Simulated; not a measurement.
# Li2Cu3S2O2, r2SCAN: a self-consistent calculation at fixed positions

Program: an electronic-structure code (development build), plane waves with its own PAW datasets. The cell is a known structure type with other elements put in, at an estimated volume. It was generated, and needn't be a real material.

## Input

Lengths are in Å, energies in eV and positions fractional. Keys for the starting density, mixing and convergence are left out.

```yaml
crystal:
  lattice:
    - [0.0, 3.615649, 0.0]
    - [3.615649, 0.0, 0.0]
    - [1.807824, 1.807824, -8.40154]
  atoms:
    - { symbol: Li, position: [0.5921, 0.5921, 0.8158] }
    - { symbol: Li, position: [0.4079, 0.4079, 0.1842] }
    - { symbol: Cu, position: [0.0, 0.0, 0.0] }
    - { symbol: S, position: [0.171, 0.171, 0.658] }
    - { symbol: S, position: [0.829, 0.829, 0.342] }
    - { symbol: Cu, position: [0.25, 0.75, 0.5] }
    - { symbol: Cu, position: [0.75, 0.25, 0.5] }
    - { symbol: O, position: [0.0, 0.5, 0.0] }
    - { symbol: O, position: [0.5, 0.0, 0.0] }
kpoints:
  mp_grid: { grid: [5, 5, 2], shift: [0.5, 0.5, 0.5] }
magnetization:
  spin_polarized: false
scf:
  occupations: { method: gaussian, width: 0.0223 }
  lower_state_search: "off"
hamiltonian:
  pseudopotentials: { kind: paw }
  xc: r2scan
basis:
  ecutwfc: 500
```

## Result

- Free energy: -23253.9347 eV per cell, -2583.7705 eV per atom (its zero depends on the PAW datasets)
- Energy extrapolated to zero smearing: -23253.9328 eV per cell
- Valence electrons: 87
- k-points at the start of the run: 15
- Spin: not polarised

Electrons near each atom are the smooth valence density's integral over a sphere (radii in Å: Li 1.40, Cu 1.40, S 1.32, O 0.95). The spheres may overlap, only waves up to 11 Å⁻¹ are summed, and the values aren't ionic charges.

| Atom | Electrons |
|---|---|
| Li 1 | 2.64 |
| Li 2 | 2.64 |
| Cu 3 | 19.99 |
| S 4 | 5.60 |
| S 5 | 5.60 |
| Cu 6 | 19.21 |
| Cu 7 | 19.21 |
| O 8 | 5.72 |
| O 9 | 5.72 |

Long-wave Fourier components of the smooth valence density, as its integral over the cell times exp(-iG·r), in electrons:

| h k l | d, Å | Re | Im |
|---|---|---|---|
| 0 0 1 | 8.402 | -10.3 | 0.00 |
| 0 0 2 | 4.201 | 53.5 | 0.00 |
| 0 1 0 | 3.535 | 15.2 | 0.00 |
| 0 1 1 | 3.535 | 15.2 | 0.00 |
| 1 0 0 | 3.535 | 15.2 | 0.00 |
| 1 0 1 | 3.535 | 15.2 | 0.00 |
| 0 1 2 | 3.038 | 9.62 | 0.00 |
| 0 1 -1 | 3.038 | 9.62 | 0.00 |
| 1 0 2 | 3.038 | 9.62 | 0.00 |
| 1 0 -1 | 3.038 | 9.62 | 0.00 |
| 0 0 3 | 2.800 | -4.63 | 0.00 |
| 1 -1 0 | 2.557 | -14.4 | 0.00 |
| 1 1 1 | 2.557 | -14.4 | 0.00 |
| 0 1 3 | 2.462 | 18.2 | 0.00 |

This state isn't known to be the ground state.
